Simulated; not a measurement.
# Sb2Be2Na2, PBE: a self-consistent calculation at fixed positions

Program: an electronic-structure code (development build), plane waves with its own PAW datasets. The cell matches entry 7221254 of the Crystallography Open Database, at 1.036 times its volume per atom.

## Input

Lengths are in Å, energies in eV and positions fractional. Keys for the starting density, mixing and convergence are left out.

```yaml
crystal:
  lattice:
    - [4.193589, 0.0, 0.0]
    - [-2.096795, 3.631756, 0.0]
    - [0.0, 0.0, 9.431528]
  atoms:
    - { symbol: Sb, position: [0.3333, 0.6667, 0.25] }
    - { symbol: Sb, position: [0.6666, 0.3333, 0.75] }
    - { symbol: Be, position: [0.3333, 0.6667, 0.75] }
    - { symbol: Be, position: [0.6666, 0.3333, 0.25] }
    - { symbol: Na, position: [0.0, 0.0, 0.0] }
    - { symbol: Na, position: [0.0, 0.0, 0.5] }
kpoints:
  mp_grid: { grid: [5, 5, 2], shift: [0.0, 0.0, 0.0] }
magnetization:
  spin_polarized: false
scf:
  occupations: { method: fermi_dirac }
  lower_state_search: "off"
hamiltonian:
  pseudopotentials: { kind: paw }
  xc: pbe
basis:
  ecutwfc: 420
```

## Result

- Free energy: -16128.3750 eV per cell, -2688.0625 eV per atom (its zero depends on the PAW datasets)
- Energy extrapolated to zero smearing: -16128.3744 eV per cell
- Valence electrons: 52
- k-points at the start of the run: 18
- Spin: not polarised

Electrons near each atom are the smooth valence density's integral over a sphere (radii in Å: Sb 1.40, Be 1.31, Na 1.40). The spheres may overlap, only waves up to 11 Å⁻¹ are summed, and the values aren't ionic charges.

| Atom | Electrons |
|---|---|
| Sb 1 | 13.29 |
| Sb 2 | 13.29 |
| Be 3 | 1.79 |
| Be 4 | 1.79 |
| Na 5 | 8.20 |
| Na 6 | 8.20 |

Long-wave Fourier components of the smooth valence density, as its integral over the cell times exp(-iG·r), in electrons:

| h k l | d, Å | Re | Im |
|---|---|---|---|
| 0 0 2 | 4.716 | -10.8 | 0.00 |
| 0 1 0 | 3.632 | 3.09 | 0.00 |
| 1 0 0 | 3.632 | 3.09 | 0.00 |
| 1 -1 0 | 3.632 | 3.09 | 0.00 |
| 0 1 1 | 3.389 | 15.8 | 0.00 |
| 0 1 -1 | 3.389 | -15.8 | 0.00 |
| 1 0 1 | 3.389 | -15.8 | 0.00 |
| 1 0 -1 | 3.389 | 15.8 | 0.00 |
| 1 -1 1 | 3.389 | 15.8 | 0.00 |
| 1 -1 -1 | 3.389 | -15.8 | 0.00 |
| 0 1 2 | 2.877 | 22.1 | 0.00 |
| 0 1 -2 | 2.877 | 22.1 | 0.00 |
| 1 0 2 | 2.877 | 22.1 | 0.00 |
| 1 0 -2 | 2.877 | 22.1 | 0.00 |

This state isn't known to be the ground state.
